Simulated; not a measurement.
# Li2S, PBE: a self-consistent calculation at fixed positions

Program: an electronic-structure code (development build), plane waves with its own PAW datasets. The cell is a known structure type with other elements put in, at an estimated volume. It was generated, and needn't be a real material.

## Input

Lengths are in Å, energies in eV and positions fractional. Keys for the starting density, mixing and convergence are left out.

```yaml
crystal:
  lattice:
    - [0.0, 2.886514, 2.886514]
    - [2.886514, 0.0, 2.886514]
    - [2.886514, 2.886514, 0.0]
  atoms:
    - { symbol: Li, position: [0.25, 0.25, 0.25] }
    - { symbol: Li, position: [0.75, 0.75, 0.75] }
    - { symbol: S, position: [0.0, 0.0, 0.0] }
kpoints:
  mp_grid: { grid: [5, 5, 5], shift: [0.0, 0.0, 0.0] }
magnetization:
  spin_polarized: false
scf:
  occupations: { method: fermi_dirac, width: 0.0115 }
  lower_state_search: "off"
hamiltonian:
  pseudopotentials: { kind: paw }
  xc: pbe
basis:
  ecutwfc: 420
```

## Result

- Free energy: -1315.4979 eV per cell, -438.4993 eV per atom (its zero depends on the PAW datasets)
- Energy extrapolated to zero smearing: -1315.4979 eV per cell
- Valence electrons: 12
- k-points at the start of the run: 10
- Spin: not polarised

Electrons near each atom are the smooth valence density's integral over a sphere (radii in Å: Li 1.40, S 1.32). The spheres may overlap, only waves up to 11 Å⁻¹ are summed, and the values aren't ionic charges.

| Atom | Electrons |
|---|---|
| Li 1 | 2.82 |
| Li 2 | 2.82 |
| S 3 | 5.39 |

Long-wave Fourier components of the smooth valence density, as its integral over the cell times exp(-iG·r), in electrons:

| h k l | d, Å | Re | Im |
|---|---|---|---|
| 0 0 1 | 3.333 | 3.21 | 0.00 |
| 0 1 0 | 3.333 | 3.21 | 0.00 |
| 1 0 0 | 3.333 | 3.21 | 0.00 |
| 1 1 1 | 3.333 | 3.21 | 0.00 |
| 0 1 1 | 2.886 | -1.13 | 0.00 |
| 1 0 1 | 2.886 | -1.13 | 0.00 |
| 1 1 0 | 2.886 | -1.13 | 0.00 |
| 0 1 -1 | 2.041 | 3.86 | 0.00 |
| 1 0 -1 | 2.041 | 3.86 | 0.00 |
| 1 1 2 | 2.041 | 3.86 | 0.00 |
| 1 2 1 | 2.041 | 3.86 | 0.00 |
| 1 -1 0 | 2.041 | 3.86 | 0.00 |
| 2 1 1 | 2.041 | 3.86 | 0.00 |
| 0 1 2 | 1.741 | 0.26 | 0.00 |

This state isn't known to be the ground state.
